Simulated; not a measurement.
# Rb2O6N2, PBE: a self-consistent calculation at fixed positions

Program: an electronic-structure code (development build), plane waves with its own PAW datasets. The cell is strained, with displaced atoms. It was generated, and needn't be a real material.

## Input

Lengths are in Å, energies in eV and positions fractional. Keys for the starting density, mixing and convergence are left out.

```yaml
crystal:
  lattice:
    - [5.815154, 0.005591, 0.014537]
    - [0.005112, 5.328449, 0.04301]
    - [0.012308, 0.039831, 4.963263]
  atoms:
    - { symbol: Rb, position: [0.001407, 0.507291, 0.59489] }
    - { symbol: Rb, position: [0.495816, 0.000994, 0.397904] }
    - { symbol: O, position: [0.010239, 0.002722, 0.264984] }
    - { symbol: O, position: [0.500243, 0.507363, 0.731921] }
    - { symbol: O, position: [0.186954, 0.00282, 0.871908] }
    - { symbol: O, position: [0.806449, 0.99888, 0.867248] }
    - { symbol: O, position: [0.689271, 0.500382, 0.127694] }
    - { symbol: O, position: [0.312388, 0.495975, 0.128804] }
    - { symbol: "N", position: [0.001822, 0.996856, 0.009457] }
    - { symbol: "N", position: [0.502034, 0.504259, 0.002717] }
kpoints:
  mp_grid: { grid: [3, 4, 4], shift: [0.0, 0.0, 0.5] }
magnetization:
  spin_polarized: false
scf:
  occupations: { method: fermi_dirac }
  lower_state_search: "off"
hamiltonian:
  pseudopotentials: { kind: paw }
  xc: pbe
basis:
  ecutwfc: 420
```

## Result

- Free energy: -10702.0111 eV per cell, -1070.2011 eV per atom (its zero depends on the PAW datasets)
- Energy extrapolated to zero smearing: -10702.0111 eV per cell
- Valence electrons: 64
- k-points at the start of the run: 24
- Spin: not polarised

Electrons near each atom are the smooth valence density's integral over a sphere (radii in Å: Rb 1.40, O 0.95, N 1.02). The spheres may overlap, only waves up to 11 Å⁻¹ are summed, and the values aren't ionic charges.

| Atom | Electrons |
|---|---|
| Rb 1 | 7.46 |
| Rb 2 | 7.46 |
| O 3 | 5.92 |
| O 4 | 5.79 |
| O 5 | 5.92 |
| O 6 | 5.79 |
| O 7 | 5.95 |
| O 8 | 5.94 |
| N 9 | 6.34 |
| N 10 | 6.40 |

Long-wave Fourier components of the smooth valence density, as the integral over the cell of the density times exp(-iG·r), in electrons:

| h k l | d, Å | Re | Im |
|---|---|---|---|
| 1 0 0 | 5.815 | -0.15 | -0.47 |
| 0 1 0 | 5.328 | 0.01 | 0.43 |
| 0 0 1 | 4.963 | 11.1 | -0.37 |
| 1 1 0 | 3.932 | 13.4 | -0.47 |
| 1 -1 0 | 3.925 | 13.9 | -0.40 |
| 1 0 1 | 3.784 | -0.72 | 1.72 |
| 1 0 -1 | 3.766 | 0.39 | -1.34 |
| 0 1 1 | 3.661 | -0.36 | -1.85 |
| 0 1 -1 | 3.603 | 0.66 | 1.50 |
| 1 1 1 | 3.105 | 16.1 | -0.29 |
| 1 -1 -1 | 3.091 | 17.3 | 0.20 |
| 1 -1 1 | 3.066 | 16.0 | 0.00 |
| 1 1 -1 | 3.059 | 16.6 | -0.15 |
| 2 0 0 | 2.908 | 9.45 | -0.74 |

This state isn't known to be the ground state.
